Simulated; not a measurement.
# NSiBOCH8, PBE: a self-consistent calculation at fixed positions

Program: an electronic-structure code (development build), plane waves with its own PAW datasets. The system is an isolated atom, molecule or cluster in a periodic box.

## Input

Lengths are in Å, energies in eV and positions fractional. Keys for the starting density, mixing and convergence are left out.

```yaml
crystal:
  lattice:
    - [12.76629, 0.0, 0.0]
    - [0.0, 13.269722, 0.0]
    - [0.0, 0.0, 12.011215]
  atoms:
    - { symbol: "N", position: [0.612382926, 0.387182967, 0.480288638] }
    - { symbol: Si, position: [0.476268, 0.380681338, 0.53378132] }
    - { symbol: B, position: [0.423397978, 0.517996877, 0.549069536] }
    - { symbol: O, position: [0.488124851, 0.606928379, 0.51463044] }
    - { symbol: C, position: [0.486665456, 0.60887336, 0.397807007] }
    - { symbol: H, position: [0.629028224, 0.460811011, 0.470007767] }
    - { symbol: H, position: [0.658012711, 0.362410236, 0.545630528] }
    - { symbol: H, position: [0.413995598, 0.329755164, 0.451298294] }
    - { symbol: H, position: [0.476900272, 0.329012816, 0.636513992] }
    - { symbol: H, position: [0.341987289, 0.532283638, 0.586817278] }
    - { symbol: H, position: [0.521548721, 0.540298329, 0.363486008] }
    - { symbol: H, position: [0.413161833, 0.616612011, 0.363889966] }
    - { symbol: H, position: [0.536010192, 0.670987184, 0.36833984] }
kpoints:
  mp_grid: { grid: [1, 1, 1], shift: [0.0, 0.0, 0.0] }
magnetization:
  spin_polarized: false
scf:
  occupations: { method: fixed }
  lower_state_search: "off"
hamiltonian:
  pseudopotentials: { kind: paw }
  xc: pbe
basis:
  ecutwfc: 420
```

## Result

- Free energy: -2120.7495 eV per cell, -163.1346 eV per atom (its zero depends on the PAW datasets)
- Valence electrons: 30
- k-points at the start of the run: 1
- Spin: not polarised

Electrons near each atom are the smooth valence density's integral over a sphere (radii in Å: N 1.02, Si 1.40, B 1.15, O 0.95, C 1.06, H 0.66). The spheres may overlap, only waves up to 11 Å⁻¹ are summed, and the values aren't ionic charges.

| Atom | Electrons |
|---|---|
| N 1 | 5.31 |
| Si 2 | 4.34 |
| B 3 | 3.43 |
| O 4 | 5.90 |
| C 5 | 4.87 |
| H 6 | 0.98 |
| H 7 | 0.94 |
| H 8 | 0.75 |
| H 9 | 0.76 |
| H 10 | 0.83 |
| H 11 | 0.89 |
| H 12 | 0.97 |
| H 13 | 0.87 |

Long-wave Fourier components of the smooth valence density, as its integral over the cell times exp(-iG·r), in electrons:

| h k l | d, Å | Re | Im |
|---|---|---|---|
| 0 1 0 | 13.270 | -22.5 | -0.06 |
| 1 0 0 | 12.766 | -26.0 | 0.48 |
| 0 0 1 | 12.011 | -26.3 | -1.90 |
| 1 1 0 | 9.200 | 22.2 | -1.23 |
| 1 -1 0 | 9.200 | 16.6 | 0.97 |
| 0 1 1 | 8.905 | 22.5 | 1.86 |
| 0 1 -1 | 8.905 | 17.2 | -0.73 |
| 1 0 1 | 8.748 | 23.7 | 1.12 |
| 1 0 -1 | 8.748 | 21.7 | -2.75 |
| 1 1 1 | 7.304 | -23.2 | -0.65 |
| 1 1 -1 | 7.304 | -16.2 | 2.68 |
| 1 -1 1 | 7.304 | -12.7 | -1.31 |
| 1 -1 -1 | 7.304 | -16.1 | 0.95 |
| 0 2 0 | 6.635 | 6.05 | -1.47 |

This state isn't known to be the ground state.
